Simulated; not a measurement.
# Ge2Ni2B, a composed functional: a self-consistent calculation at fixed positions

Program: an electronic-structure code (development build), plane waves with its own PAW datasets. The cell is a known structure type with other elements put in, then strained and with its atoms displaced. It was generated, and needn't be a real material.

## Input

Lengths are in Å, energies in eV and positions fractional. Keys for the starting density, mixing and convergence are left out.

```yaml
crystal:
  lattice:
    - [-0.00249, 3.771903, -0.074488]
    - [3.849644, -0.00249, -0.087334]
    - [2.027511, 1.973352, -4.560996]
  atoms:
    - { symbol: Ge, position: [0.313885, 0.385401, 0.276737] }
    - { symbol: Ge, position: [0.597888, 0.605581, 0.771633] }
    - { symbol: Ni, position: [0.203148, 0.693219, 0.550887] }
    - { symbol: Ni, position: [0.745744, 0.276801, 0.455613] }
    - { symbol: B, position: [0.007437, 0.011052, 0.003339] }
kpoints:
  mp_grid: { grid: [5, 5, 4], shift: [0.0, 0.5, 0.0] }
magnetization:
  spin_polarized: false
scf:
  occupations: { method: fermi_dirac }
  lower_state_search: "off"
hamiltonian:
  pseudopotentials: { kind: paw }
  xc: { exchange: r2scan, correlation: pbesol }
basis:
  ecutwfc: 500
```

## Result

- Free energy: -20467.6613 eV per cell, -4093.5323 eV per atom (its zero depends on the PAW datasets)
- Energy extrapolated to zero smearing: -20467.6273 eV per cell
- Valence electrons: 67
- k-points at the start of the run: 51
- Spin: not polarised

Electrons near each atom are the smooth valence density's integral over a sphere (radii in Å: Ge 1.40, Ni 1.38, B 1.15). The spheres may overlap, only waves up to 11 Å⁻¹ are summed, and the values aren't ionic charges.

| Atom | Electrons |
|---|---|
| Ge 1 | 14.13 |
| Ge 2 | 13.67 |
| Ni 3 | 18.37 |
| Ni 4 | 18.45 |
| B 5 | 2.12 |

Long-wave Fourier components of the smooth valence density, as its integral over the cell times exp(-iG·r), in electrons:

| h k l | d, Å | Re | Im |
|---|---|---|---|
| 0 0 1 | 4.474 | -28.4 | 0.61 |
| 0 1 1 | 3.594 | -12.7 | 1.43 |
| 1 0 1 | 3.524 | -9.69 | -1.44 |
| 0 1 0 | 3.476 | -22.1 | -1.28 |
| 1 0 0 | 3.426 | -7.14 | -3.00 |
| 1 -1 0 | 2.696 | -7.33 | 2.74 |
| 1 1 1 | 2.689 | -6.07 | -3.32 |
| 0 1 2 | 2.411 | 21.5 | -3.28 |
| 1 0 2 | 2.385 | 0.93 | -1.62 |
| 1 1 2 | 2.369 | 23.3 | 4.87 |
| 1 -1 -1 | 2.313 | 20.5 | 0.64 |
| 0 1 -1 | 2.306 | 23.5 | 3.31 |
| 1 -1 1 | 2.305 | 24.9 | 1.23 |
| 1 0 -1 | 2.295 | 2.57 | 3.53 |

This state isn't known to be the ground state.
